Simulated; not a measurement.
# Rb2FeF6Na, a composed functional: a self-consistent calculation at fixed positions

Program: an electronic-structure code (development build), plane waves with its own PAW datasets. The cell is a known structure type with other elements put in, at an estimated volume. It was generated, and needn't be a real material.

## Input

Lengths are in Å, energies in eV and positions fractional. Keys for the starting density, mixing and convergence are left out.

```yaml
crystal:
  lattice:
    - [0.0, 4.359461, 4.359461]
    - [4.359461, 0.0, 4.359461]
    - [4.359461, 4.359461, 0.0]
  atoms:
    - { symbol: Rb, position: [0.25, 0.25, 0.25] }
    - { symbol: Rb, position: [0.75, 0.75, 0.75] }
    - { symbol: Fe, position: [0.0, 0.0, 0.0] }
    - { symbol: F, position: [0.7769, 0.2231, 0.2231] }
    - { symbol: F, position: [0.2231, 0.7769, 0.2231] }
    - { symbol: F, position: [0.2231, 0.7769, 0.7769] }
    - { symbol: F, position: [0.7769, 0.2231, 0.7769] }
    - { symbol: F, position: [0.2231, 0.2231, 0.7769] }
    - { symbol: F, position: [0.7769, 0.7769, 0.2231] }
    - { symbol: Na, position: [0.5, 0.5, 0.5] }
kpoints:
  mp_grid: { grid: [2, 2, 2], shift: [0, 0, 0] }
magnetization:
  spin_polarized: false
scf:
  occupations: { method: methfessel_paxton, width: 0.168 }
hamiltonian:
  pseudopotentials: { kind: paw }
  xc:
    exchange: pbe
    correlation: pbe
    exx: [{ coeff: 0.309, omega: 0.42 }, { coeff: 0.067 }]
basis:
  ecutwfc: 420
```

## Result

The hybrid ran on the mesh above. Its free energy and density were then corrected to a 4×4×4 mesh, by adding the change that a PBE run showed between the two meshes.

- Free energy: -17361.6255 eV per cell, -1736.1626 eV per atom (its zero depends on the PAW datasets)
- Valence electrons: 85
- k-points at the start of the run: 3
- Spin: not polarised

Electrons near each atom are the smooth valence density's integral over a sphere (radii in Å: Rb 1.40, Fe 1.40, F 0.96, Na 1.40). The spheres may overlap, only waves up to 11 Å⁻¹ are summed, and the values aren't ionic charges.

| Atom | Electrons |
|---|---|
| Rb 1 | 7.45 |
| Rb 2 | 7.45 |
| Fe 3 | 16.12 |
| F 4 | 6.73 |
| F 5 | 6.73 |
| F 6 | 6.73 |
| F 7 | 6.73 |
| F 8 | 6.73 |
| F 9 | 6.73 |
| Na 10 | 8.23 |

Long-wave Fourier components of the smooth valence density, as its integral over the cell times exp(-iG·r), in electrons:

| h k l | d, Å | Re | Im |
|---|---|---|---|
| 0 0 1 | 5.034 | 12.5 | 0.00 |
| 0 1 0 | 5.034 | 12.5 | 0.00 |
| 1 0 0 | 5.034 | 12.5 | 0.00 |
| 1 1 1 | 5.034 | 12.5 | 0.00 |
| 0 1 1 | 4.359 | 22.1 | 0.00 |
| 1 0 1 | 4.359 | 22.1 | 0.00 |
| 1 1 0 | 4.359 | 22.1 | 0.00 |
| 0 1 -1 | 3.083 | 16.7 | 0.00 |
| 1 0 -1 | 3.083 | 16.7 | 0.00 |
| 1 1 2 | 3.083 | 16.7 | 0.00 |
| 1 -1 0 | 3.083 | 16.7 | 0.00 |
| 1 2 1 | 3.083 | 16.7 | 0.00 |
| 2 1 1 | 3.083 | 16.7 | 0.00 |
| 0 1 2 | 2.629 | 2.50 | 0.00 |

This state isn't known to be the ground state.
